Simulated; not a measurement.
# KBrI3, a composed functional: a self-consistent calculation at fixed positions

Program: an electronic-structure code (development build), plane waves with its own PAW datasets. The cell is a known structure type with other elements put in, then strained and with its atoms displaced. It was generated, and needn't be a real material.

## Input

Lengths are in Å, energies in eV and positions fractional. Keys for the starting density, mixing and convergence are left out.

```yaml
crystal:
  lattice:
    - [5.42614, -0.005333, 0.003711]
    - [-0.005333, 5.447842, -0.006665]
    - [0.003711, -0.006665, 5.450139]
  atoms:
    - { symbol: K, position: [0.010733, 0.966867, 0.928862] }
    - { symbol: Br, position: [0.490802, 0.514043, 0.524729] }
    - { symbol: I, position: [0.531864, 0.526981, 0.955401] }
    - { symbol: I, position: [0.97873, 0.508744, 0.468616] }
    - { symbol: I, position: [0.482454, 0.070148, 0.590397] }
kpoints:
  mp_grid: { grid: [4, 4, 4], shift: [0.0, 0.0, 0.0] }
magnetization:
  spin_polarized: false
scf:
  occupations: { method: fermi_dirac }
  lower_state_search: "off"
hamiltonian:
  pseudopotentials: { kind: paw }
  xc:
    exchange: { pbe: { weight: 1.0, kappa: 0.512, mu: 0.1599 } }
    correlation: { pbe: { weight: 1.0, beta: 0.0605 } }
basis:
  ecutwfc: 420
```

## Result

- Free energy: -26632.1661 eV per cell, -5326.4332 eV per atom (its zero depends on the PAW datasets)
- Energy extrapolated to zero smearing: -26632.0933 eV per cell
- Valence electrons: 67
- k-points at the start of the run: 36
- Spin: not polarised

Electrons near each atom are the smooth valence density's integral over a sphere (radii in Å: K 1.40, Br 1.40, I 1.40). The spheres may overlap, only waves up to 11 Å⁻¹ are summed, and the values aren't ionic charges.

| Atom | Electrons |
|---|---|
| K 1 | 7.82 |
| Br 2 | 6.48 |
| I 3 | 15.21 |
| I 4 | 15.16 |
| I 5 | 15.23 |

Long-wave Fourier components of the smooth valence density, as its integral over the cell times exp(-iG·r), in electrons:

| h k l | d, Å | Re | Im |
|---|---|---|---|
| 0 0 1 | 5.450 | -11.0 | 12.7 |
| 0 1 0 | 5.448 | -13.5 | -0.91 |
| 1 0 0 | 5.426 | -11.9 | 2.36 |
| 0 1 -1 | 3.858 | -1.44 | -0.52 |
| 0 1 1 | 3.848 | 2.07 | 13.4 |
| 1 -1 0 | 3.848 | -0.58 | -10.1 |
| 1 0 1 | 3.848 | -3.21 | -8.36 |
| 1 0 -1 | 3.843 | -4.37 | 11.8 |
| 1 1 0 | 3.841 | -2.50 | -0.65 |
| 1 -1 1 | 3.148 | 32.6 | 7.29 |
| 1 1 -1 | 3.141 | 31.0 | -7.05 |
| 1 -1 -1 | 3.140 | 26.1 | 1.78 |
| 1 1 1 | 3.138 | 28.5 | -2.81 |
| 0 0 2 | 2.725 | 25.4 | 3.05 |

This state isn't known to be the ground state.
